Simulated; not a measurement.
# I5Cu4Cs2, r2SCAN: a self-consistent calculation at fixed positions

Program: an electronic-structure code (development build), plane waves with its own PAW datasets. The cell is a crystal's, with a point defect. It was generated, and needn't be a real material.

## Input

Lengths are in Å, energies in eV and positions fractional. Keys for the starting density, mixing and convergence are left out.

```yaml
crystal:
  lattice:
    - [5.236462, 6.550228, 0.000491]
    - [5.252106, -6.562728, -0.006824]
    - [0.003661, -0.003378, -6.060699]
  atoms:
    - { symbol: I, position: [0.585432, 0.854518, 0.7516] }
    - { symbol: I, position: [0.401982, 0.168979, 0.242232] }
    - { symbol: I, position: [0.833213, 0.59838, 0.243106] }
    - { symbol: I, position: [0.098823, 0.881791, 0.756168] }
    - { symbol: I, position: [0.875893, 0.124717, 0.257163] }
    - { symbol: Cu, position: [0.836745, 0.850795, 0.978963] }
    - { symbol: Cu, position: [0.159325, 0.140942, 0.499462] }
    - { symbol: Cu, position: [0.145884, 0.151416, 0.007889] }
    - { symbol: Cu, position: [0.853185, 0.831597, 0.513681] }
    - { symbol: Cs, position: [0.68498, 0.328654, 0.727135] }
    - { symbol: Cs, position: [0.32043, 0.676302, 0.274641] }
kpoints:
  mp_grid: { grid: [3, 3, 3], shift: [0.0, 0.5, 0.5] }
magnetization:
  spin_polarized: false
scf:
  occupations: { method: fermi_dirac }
  lower_state_search: "off"
hamiltonian:
  pseudopotentials: { kind: paw }
  xc: r2scan
basis:
  ecutwfc: 500
```

## Result

- Free energy: -75542.1285 eV per cell, -6867.4662 eV per atom (its zero depends on the PAW datasets)
- Energy extrapolated to zero smearing: -75542.0715 eV per cell
- Valence electrons: 179
- k-points at the start of the run: 14
- Spin: not polarised

Electrons near each atom are the smooth valence density's integral over a sphere (radii in Å: I 1.40, Cu 1.40, Cs 1.40). The spheres may overlap, only waves up to 11 Å⁻¹ are summed, and the values aren't ionic charges.

| Atom | Electrons |
|---|---|
| I 1 | 15.17 |
| I 2 | 15.18 |
| I 3 | 15.19 |
| I 4 | 15.24 |
| I 5 | 15.11 |
| Cu 6 | 18.49 |
| Cu 7 | 18.33 |
| Cu 8 | 18.32 |
| Cu 9 | 18.48 |
| Cs 10 | 6.67 |
| Cs 11 | 6.65 |

Long-wave Fourier components of the smooth valence density, as its integral over the cell times exp(-iG·r), in electrons:

| h k l | d, Å | Re | Im |
|---|---|---|---|
| 0 1 0 | 8.200 | 62.1 | 8.98 |
| 1 0 0 | 8.181 | 40.6 | 14.9 |
| 1 -1 0 | 6.556 | 66.9 | -16.9 |
| 0 0 1 | 6.061 | -0.64 | -11.7 |
| 1 1 0 | 5.244 | -22.8 | -4.90 |
| 0 1 1 | 4.878 | -26.2 | 13.3 |
| 1 0 1 | 4.870 | 0.64 | -3.10 |
| 0 1 -1 | 4.870 | 29.0 | -15.8 |
| 1 0 -1 | 4.869 | -0.68 | 5.59 |
| 1 -1 -1 | 4.453 | 6.55 | 2.87 |
| 1 -1 1 | 4.448 | -4.05 | 5.15 |
| 0 2 0 | 4.100 | -32.1 | -12.2 |
| 2 0 0 | 4.091 | -21.1 | 12.1 |
| 1 -2 0 | 4.038 | 43.5 | 9.28 |

This state isn't known to be the ground state.
